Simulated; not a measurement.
# Ho2Fe2O2As2, r2SCAN +U: a self-consistent calculation at fixed positions

Program: an electronic-structure code (development build), plane waves with its own PAW datasets. The cell is a known structure type with other elements put in, at an estimated volume. It was generated, and needn't be a real material.

## Input

Lengths are in Å, energies in eV and positions fractional. Keys for the starting density, mixing and convergence are left out.

```yaml
crystal:
  lattice:
    - [3.84171658, 0.0, 0.0]
    - [0.0, 3.84171658, 0.0]
    - [0.0, 0.0, 8.28596006]
  atoms:
    - { symbol: Ho, position: [0.25, 0.25, 0.1399] }
    - { symbol: Ho, position: [0.75, 0.75, 0.8601] }
    - { symbol: Fe, position: [0.75, 0.25, 0.5] }
    - { symbol: Fe, position: [0.25, 0.75, 0.5] }
    - { symbol: O, position: [0.75, 0.25, 0.0] }
    - { symbol: O, position: [0.25, 0.75, 0.0] }
    - { symbol: As, position: [0.25, 0.25, 0.6565] }
    - { symbol: As, position: [0.75, 0.75, 0.3435] }
kpoints:
  mp_grid: { grid: [5, 5, 2], shift: [0.0, 0.0, 0.5] }
magnetization:
  spin_polarized: false
scf:
  occupations: { method: fermi_dirac, width: 0.0445 }
hamiltonian:
  pseudopotentials: { kind: paw }
  xc: r2scan
  hubbard:
    projectors: all-electron-ortho-atomic
    sites:
      - { species: Fe, l: d, u_eff: 4.08 }
      - { species: Ho, l: f, u_eff: 6.74 }
basis:
  ecutwfc: 500
```

## Result

- Free energy: -42491.7112 eV per cell, -5311.4639 eV per atom (its zero depends on the PAW datasets)
- Energy extrapolated to zero smearing: -42491.7035 eV per cell
- Valence electrons: 116
- k-points at the start of the run: 25 (the crystal's symmetry wasn't imposed)
- Spin: not polarised

Electrons near each atom are the smooth valence density's integral over a sphere (radii in Å: Ho 1.40, Fe 1.40, O 0.95, As 1.40). The spheres may overlap, only waves up to 11 Å⁻¹ are summed, and the values aren't ionic charges.

| Atom | Electrons |
|---|---|
| Ho 1 | 18.89 |
| Ho 2 | 18.89 |
| Fe 3 | 16.15 |
| Fe 4 | 16.15 |
| O 5 | 5.79 |
| O 6 | 5.79 |
| As 7 | 14.58 |
| As 8 | 14.58 |

Eigenvalues of the Hubbard occupation matrices (for one spin):

- Ho 1 4f: 0.02 0.03 1.00 1.00 1.00 1.00 1.00
- Ho 2 4f: 0.02 0.03 1.00 1.00 1.00 1.00 1.00
- Fe 3 3d: 0.42 0.46 0.85 0.88 0.91
- Fe 4 3d: 0.42 0.48 0.85 0.88 0.90

Long-wave Fourier components of the smooth valence density, as its integral over the cell times exp(-iG·r), in electrons:

| h k l | d, Å | Re | Im |
|---|---|---|---|
| 0 0 1 | 8.286 | -9.64 | 0.00 |
| 0 0 2 | 4.143 | 22.0 | 0.00 |
| 0 1 1 | 3.485 | -4.25 | 0.04 |
| 0 1 -1 | 3.485 | 4.24 | -0.02 |
| 1 0 1 | 3.485 | -4.24 | 0.02 |
| 1 0 -1 | 3.485 | 4.25 | -0.04 |
| 0 1 2 | 2.817 | -43.0 | -0.01 |
| 0 1 -2 | 2.817 | 43.0 | 0.02 |
| 1 0 2 | 2.817 | -43.0 | -0.02 |
| 1 0 -2 | 2.817 | 43.0 | 0.01 |
| 0 0 3 | 2.762 | -16.6 | 0.00 |
| 1 1 0 | 2.716 | -13.6 | 0.14 |
| 1 -1 0 | 2.716 | 13.6 | 0.00 |
| 1 1 1 | 2.581 | -18.0 | -0.09 |

This state isn't known to be the ground state.
